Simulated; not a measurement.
# ThBa2Cu2S5, a composed functional: a self-consistent calculation at fixed positions

Program: an electronic-structure code (development build), plane waves with its own PAW datasets. The cell is strained, with displaced atoms. It was generated, and needn't be a real material.

## Input

Lengths are in Å, energies in eV and positions fractional. Keys for the starting density, mixing and convergence are left out.

```yaml
crystal:
  lattice:
    - [-0.003672, 4.134988, 0.002296]
    - [6.873807, -2.073543, -0.020433]
    - [-2.710078, 2.065205, -8.459821]
  atoms:
    - { symbol: Th, position: [0.012752, 0.99508, 0.008997] }
    - { symbol: Ba, position: [0.178071, 0.664293, 0.311501] }
    - { symbol: Ba, position: [0.813212, 0.331836, 0.690371] }
    - { symbol: Cu, position: [0.590172, 0.806335, 0.701167] }
    - { symbol: Cu, position: [0.442317, 0.176863, 0.291266] }
    - { symbol: S, position: [0.191038, 0.978395, 0.671566] }
    - { symbol: S, position: [0.846987, 0.026904, 0.318232] }
    - { symbol: S, position: [0.371616, 0.703631, 0.937816] }
    - { symbol: S, position: [0.582195, 0.29621, 0.061848] }
    - { symbol: S, position: [0.483402, 0.491849, 0.504941] }
kpoints:
  mp_grid: { grid: [5, 3, 2], shift: [0.0, 0.0, 0.5] }
magnetization:
  spin_polarized: false
scf:
  occupations: { method: fermi_dirac }
  lower_state_search: "off"
hamiltonian:
  pseudopotentials: { kind: paw }
  xc: { exchange: { rpw86: 0.17, slater: 0.83 }, correlation: pbe }
basis:
  ecutwfc: 420
```

## Result

- Free energy: -41816.8874 eV per cell, -4181.6887 eV per atom (its zero depends on the PAW datasets)
- Energy extrapolated to zero smearing: -41816.8861 eV per cell
- Valence electrons: 100
- k-points at the start of the run: 15
- Spin: not polarised

Electrons near each atom are the smooth valence density's integral over a sphere (radii in Å: Th 1.40, Ba 1.40, Cu 1.40, S 1.32). The spheres may overlap, only waves up to 11 Å⁻¹ are summed, and the values aren't ionic charges.

| Atom | Electrons |
|---|---|
| Th 1 | 8.57 |
| Ba 2 | 7.32 |
| Ba 3 | 7.34 |
| Cu 4 | 18.56 |
| Cu 5 | 18.64 |
| S 6 | 5.28 |
| S 7 | 5.38 |
| S 8 | 5.32 |
| S 9 | 5.31 |
| S 10 | 5.36 |

Long-wave Fourier components of the smooth valence density, as the integral over the cell of the density times exp(-iG·r), in electrons:

| h k l | d, Å | Re | Im |
|---|---|---|---|
| 0 0 1 | 8.469 | -6.65 | -0.72 |
| 0 1 0 | 6.551 | 17.6 | 0.48 |
| 0 1 -1 | 6.160 | 29.9 | 1.94 |
| 0 1 1 | 4.558 | -20.2 | -2.64 |
| 0 0 2 | 4.234 | -24.3 | -2.59 |
| 0 1 -2 | 4.178 | -16.3 | 1.07 |
| 1 -1 1 | 3.921 | -24.2 | 1.91 |
| 1 0 0 | 3.919 | -24.7 | 0.84 |
| 1 -1 0 | 3.768 | 1.13 | -1.53 |
| 1 0 1 | 3.763 | -5.61 | -1.18 |
| 0 2 -1 | 3.422 | 29.8 | 2.72 |
| 1 0 -1 | 3.381 | 21.9 | -2.06 |
| 1 -1 2 | 3.380 | 16.2 | -3.32 |
| 0 2 0 | 3.275 | -16.2 | -1.86 |

This state isn't known to be the ground state.
